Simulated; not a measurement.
# In2Ca4Al2, r2SCAN: a self-consistent calculation at fixed positions

Program: an electronic-structure code (development build), plane waves with its own PAW datasets. The cell is a known structure type with other elements put in, then strained and with its atoms displaced. It was generated, and needn't be a real material.

## Input

Lengths are in Å, energies in eV and positions fractional. Keys for the starting density, mixing and convergence are left out.

```yaml
crystal:
  lattice:
    - [3.664341, 0.021335, 0.068503]
    - [1.771148, -10.278711, 0.183319]
    - [-0.096373, 0.073324, -5.053012]
  atoms:
    - { symbol: In, position: [0.021117, 0.92185, 0.744502] }
    - { symbol: In, position: [0.97425, 0.087632, 0.243192] }
    - { symbol: Ca, position: [0.219017, 0.561766, 0.739923] }
    - { symbol: Ca, position: [0.761145, 0.434612, 0.244487] }
    - { symbol: Al, position: [0.812711, 0.395422, 0.761624] }
    - { symbol: Al, position: [0.200822, 0.598709, 0.250964] }
    - { symbol: Ca, position: [0.386008, 0.239393, 0.750497] }
    - { symbol: Ca, position: [0.627177, 0.758231, 0.249197] }
kpoints:
  mp_grid: { grid: [5, 2, 4], shift: [0.0, 0.5, 0.5] }
magnetization:
  spin_polarized: false
scf:
  occupations: { method: fermi_dirac }
  lower_state_search: "off"
hamiltonian:
  pseudopotentials: { kind: paw }
  xc: r2scan
basis:
  ecutwfc: 500
```

## Result

- Free energy: -19582.9593 eV per cell, -2447.8699 eV per atom (its zero depends on the PAW datasets)
- Energy extrapolated to zero smearing: -19582.8663 eV per cell
- Valence electrons: 72
- k-points at the start of the run: 20
- Spin: not polarised

Electrons near each atom are the smooth valence density's integral over a sphere (radii in Å: In 1.40, Ca 1.40, Al 1.40). The spheres may overlap, only waves up to 11 Å⁻¹ are summed, and the values aren't ionic charges.

| Atom | Electrons |
|---|---|
| In 1 | 11.38 |
| In 2 | 11.38 |
| Ca 3 | 8.95 |
| Ca 4 | 8.97 |
| Al 5 | 2.59 |
| Al 6 | 2.58 |
| Ca 7 | 8.71 |
| Ca 8 | 8.68 |

Long-wave Fourier components of the smooth valence density, as its integral over the cell times exp(-iG·r), in electrons:

| h k l | d, Å | Re | Im |
|---|---|---|---|
| 0 1 0 | 10.286 | 0.83 | -0.91 |
| 0 2 0 | 5.143 | 7.23 | -0.57 |
| 0 0 1 | 5.049 | 0.05 | -0.01 |
| 0 1 -1 | 4.586 | -0.80 | -1.16 |
| 0 1 1 | 4.481 | 1.08 | -0.35 |
| 0 2 -1 | 3.657 | 6.24 | -1.09 |
| 1 0 0 | 3.613 | 10.5 | 0.70 |
| 1 1 0 | 3.598 | 10.9 | 0.30 |
| 0 2 1 | 3.551 | -6.34 | 0.99 |
| 0 3 0 | 3.429 | -6.05 | -0.17 |
| 1 -1 0 | 3.247 | 13.1 | -0.02 |
| 1 2 0 | 3.214 | 9.13 | -1.24 |
| 1 1 -1 | 2.990 | 23.0 | -0.33 |
| 1 0 -1 | 2.984 | -20.0 | 0.24 |

This state isn't known to be the ground state.
